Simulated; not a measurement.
# La4OSb2, PBE: a self-consistent calculation at fixed positions

Program: an electronic-structure code (development build), plane waves with its own PAW datasets. The cell is a known structure type with other elements put in, at an estimated volume. It was generated, and needn't be a real material.

## Input

Lengths are in Å, energies in eV and positions fractional. Keys for the starting density, mixing and convergence are left out.

```yaml
crystal:
  lattice:
    - [0.0, 4.877682, 0.0]
    - [4.877682, 0.0, 0.0]
    - [2.438841, 2.438841, -8.555011]
  atoms:
    - { symbol: La, position: [0.32751, 0.32751, 0.34498] }
    - { symbol: La, position: [0.67249, 0.67249, 0.65502] }
    - { symbol: O, position: [0.5, 0.5, 0.0] }
    - { symbol: Sb, position: [0.1368, 0.1368, 0.7264] }
    - { symbol: Sb, position: [0.8632, 0.8632, 0.2736] }
    - { symbol: La, position: [0.5, 0.0, 0.0] }
    - { symbol: La, position: [0.0, 0.5, 0.0] }
kpoints:
  mp_grid: { grid: [4, 4, 2], shift: [0.0, 0.0, 0.0] }
magnetization:
  spin_polarized: false
scf:
  occupations: { method: fermi_dirac }
  lower_state_search: "off"
hamiltonian:
  pseudopotentials: { kind: paw }
  xc: pbe
basis:
  ecutwfc: 420
```

## Result

- Free energy: -38545.0431 eV per cell, -5506.4347 eV per atom (its zero depends on the PAW datasets)
- Energy extrapolated to zero smearing: -38544.9147 eV per cell
- Valence electrons: 80
- k-points at the start of the run: 14
- Spin: not polarised

Electrons near each atom are the smooth valence density's integral over a sphere (radii in Å: La 1.40, O 0.95, Sb 1.40). The spheres may overlap, only waves up to 11 Å⁻¹ are summed, and the values aren't ionic charges.

| Atom | Electrons |
|---|---|
| La 1 | 8.16 |
| La 2 | 8.16 |
| O 3 | 5.66 |
| Sb 4 | 13.21 |
| Sb 5 | 13.21 |
| La 6 | 8.36 |
| La 7 | 8.36 |

Long-wave Fourier components of the smooth valence density, as its integral over the cell times exp(-iG·r), in electrons:

| h k l | d, Å | Re | Im |
|---|---|---|---|
| 0 0 1 | 8.555 | 10.0 | 0.00 |
| 0 1 0 | 4.691 | 3.70 | 0.00 |
| 0 1 1 | 4.691 | 3.70 | 0.00 |
| 1 0 0 | 4.691 | 3.70 | 0.00 |
| 1 0 1 | 4.691 | 3.70 | 0.00 |
| 0 0 2 | 4.277 | -8.24 | 0.00 |
| 0 1 2 | 3.707 | -11.9 | 0.00 |
| 0 1 -1 | 3.707 | -11.9 | 0.00 |
| 1 0 2 | 3.707 | -11.9 | 0.00 |
| 1 0 -1 | 3.707 | -11.9 | 0.00 |
| 1 1 1 | 3.449 | 24.5 | 0.00 |
| 1 -1 0 | 3.449 | 24.5 | 0.00 |
| 1 1 0 | 3.199 | -11.9 | 0.00 |
| 1 1 2 | 3.199 | -11.9 | 0.00 |

This state isn't known to be the ground state.
